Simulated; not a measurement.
# KSmS2, PBE: a self-consistent calculation at fixed positions

Program: an electronic-structure code (development build), plane waves with its own PAW datasets. The cell matches entry 2020010 of the Crystallography Open Database, at 1.015 times its volume per atom.

## Input

Lengths are in Å, energies in eV and positions fractional. Keys for the starting density, mixing and convergence are left out.

```yaml
crystal:
  lattice:
    - [2.069101, 3.583785, 0.0]
    - [-2.069101, 3.583785, 0.0]
    - [0.0, -2.38919, 7.332861]
  atoms:
    - { symbol: K, position: [0.0, 0.0, 0.0] }
    - { symbol: Sm, position: [0.5, 0.5, 0.5] }
    - { symbol: S, position: [0.2352, 0.2352, 0.7056] }
    - { symbol: S, position: [0.7648, 0.7648, 0.2944] }
kpoints:
  mp_grid: { grid: [5, 5, 3], shift: [0.0, 0.0, 0.0] }
magnetization:
  spin_polarized: false
scf:
  occupations: { method: fermi_dirac }
  lower_state_search: "off"
hamiltonian:
  pseudopotentials: { kind: paw }
  xc: pbe
basis:
  ecutwfc: 420
```

## Result

- Free energy: -11589.1911 eV per cell, -2897.2978 eV per atom (its zero depends on the PAW datasets)
- Energy extrapolated to zero smearing: -11588.7970 eV per cell
- Valence electrons: 37
- k-points at the start of the run: 24
- Spin: not polarised

Electrons near each atom are the smooth valence density's integral over a sphere (radii in Å: K 1.40, Sm 1.40, S 1.32). The spheres may overlap, only waves up to 11 Å⁻¹ are summed, and the values aren't ionic charges.

| Atom | Electrons |
|---|---|
| K 1 | 7.85 |
| Sm 2 | 13.64 |
| S 3 | 5.34 |
| S 4 | 5.34 |

Long-wave Fourier components of the smooth valence density, as its integral over the cell times exp(-iG·r), in electrons:

| h k l | d, Å | Re | Im |
|---|---|---|---|
| 0 0 1 | 7.333 | -9.09 | 0.00 |
| 0 0 2 | 3.666 | 10.0 | 0.00 |
| 0 1 0 | 3.537 | -3.49 | 0.00 |
| 1 0 0 | 3.537 | -3.49 | 0.00 |
| 1 1 -1 | 3.537 | -3.49 | 0.00 |
| 0 1 -1 | 3.408 | 8.84 | 0.00 |
| 1 0 -1 | 3.408 | 8.84 | 0.00 |
| 1 1 0 | 3.408 | 8.84 | 0.00 |
| 0 1 1 | 3.003 | 18.7 | 0.00 |
| 1 0 1 | 3.003 | 18.7 | 0.00 |
| 1 1 -2 | 3.003 | 18.7 | 0.00 |
| 0 1 -2 | 2.779 | -1.23 | 0.00 |
| 1 0 -2 | 2.779 | -1.23 | 0.00 |
| 1 1 1 | 2.779 | -1.23 | 0.00 |

This state isn't known to be the ground state.
